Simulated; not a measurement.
# Al2LaNi2, r2SCANh: a self-consistent calculation at fixed positions

Program: an electronic-structure code (development build), plane waves with its own PAW datasets. The cell is a known structure type with other elements put in, then strained and with its atoms displaced. It was generated, and needn't be a real material.

## Input

Lengths are in Å, energies in eV and positions fractional. Keys for the starting density, mixing and convergence are left out.

```yaml
crystal:
  lattice:
    - [0.081041, 4.237797, -0.000348]
    - [4.296327, 0.081041, 0.048246]
    - [2.126775, 2.159865, -5.453656]
  atoms:
    - { symbol: Al, position: [0.741817, 0.304072, 0.502608] }
    - { symbol: Al, position: [0.273601, 0.763288, 0.503179] }
    - { symbol: La, position: [0.028341, 0.01809, 0.973858] }
    - { symbol: Ni, position: [0.435975, 0.465204, 0.2361], spin: 2.0 }
    - { symbol: Ni, position: [0.602015, 0.587821, 0.778883], spin: 2.0 }
kpoints:
  mp_grid: { grid: [3, 3, 2], shift: [0, 0, 0] }
magnetization:
  spin_polarized: true
scf:
  occupations: { method: cold, width: 0.0256 }
hamiltonian:
  pseudopotentials: { kind: paw }
  xc: r2scanh
basis:
  ecutwfc: 500
```

## Result

The hybrid ran on the mesh above. Its free energy and density were then corrected to a 5×5×4 mesh, by adding the change that an r2SCAN run showed between the two meshes.

- Free energy: -19034.9917 eV per cell, -3806.9983 eV per atom (its zero depends on the PAW datasets)
- Valence electrons: 53
- k-points at the start of the run: 10
- Spin: collinear
- Total spin moment of the cell: about 0.1 μB

Electrons near each atom are the smooth valence density's integral over a sphere (radii in Å: Al 1.40, La 1.40, Ni 1.38). The spheres may overlap, only waves up to 11 Å⁻¹ are summed, and the values aren't ionic charges. The spin moments are the program's own, from other spheres that don't overlap.

| Atom | Electrons | Spin moment, μB |
|---|---|---|
| Al 1 | 2.12 | 0.01 |
| Al 2 | 2.09 | 0.02 |
| La 3 | 8.12 | 0.04 |
| Ni 4 | 17.67 | 0.08 |
| Ni 5 | 17.67 | 0.07 |

Long-wave Fourier components of the smooth valence density, as its integral over the cell times exp(-iG·r), in electrons:

| h k l | d, Å | Re | Im |
|---|---|---|---|
| 0 0 1 | 5.477 | 8.34 | 1.15 |
| 0 1 0 | 4.028 | -22.5 | 4.12 |
| 0 1 1 | 3.967 | -8.63 | 3.45 |
| 1 0 1 | 3.951 | -12.3 | 3.01 |
| 1 0 0 | 3.949 | -20.9 | 2.13 |
| 1 1 1 | 3.074 | 25.5 | -8.00 |
| 1 -1 0 | 2.959 | 29.8 | 0.86 |
| 0 1 -1 | 2.813 | 9.99 | -1.78 |
| 1 0 2 | 2.767 | 21.4 | -3.42 |
| 1 0 -1 | 2.764 | 13.2 | -1.86 |
| 0 1 2 | 2.751 | 23.3 | -4.66 |
| 0 0 2 | 2.738 | -21.4 | 3.41 |
| 1 1 0 | 2.699 | 18.9 | -5.55 |
| 1 1 2 | 2.663 | -5.75 | 3.71 |

This state isn't known to be the ground state.
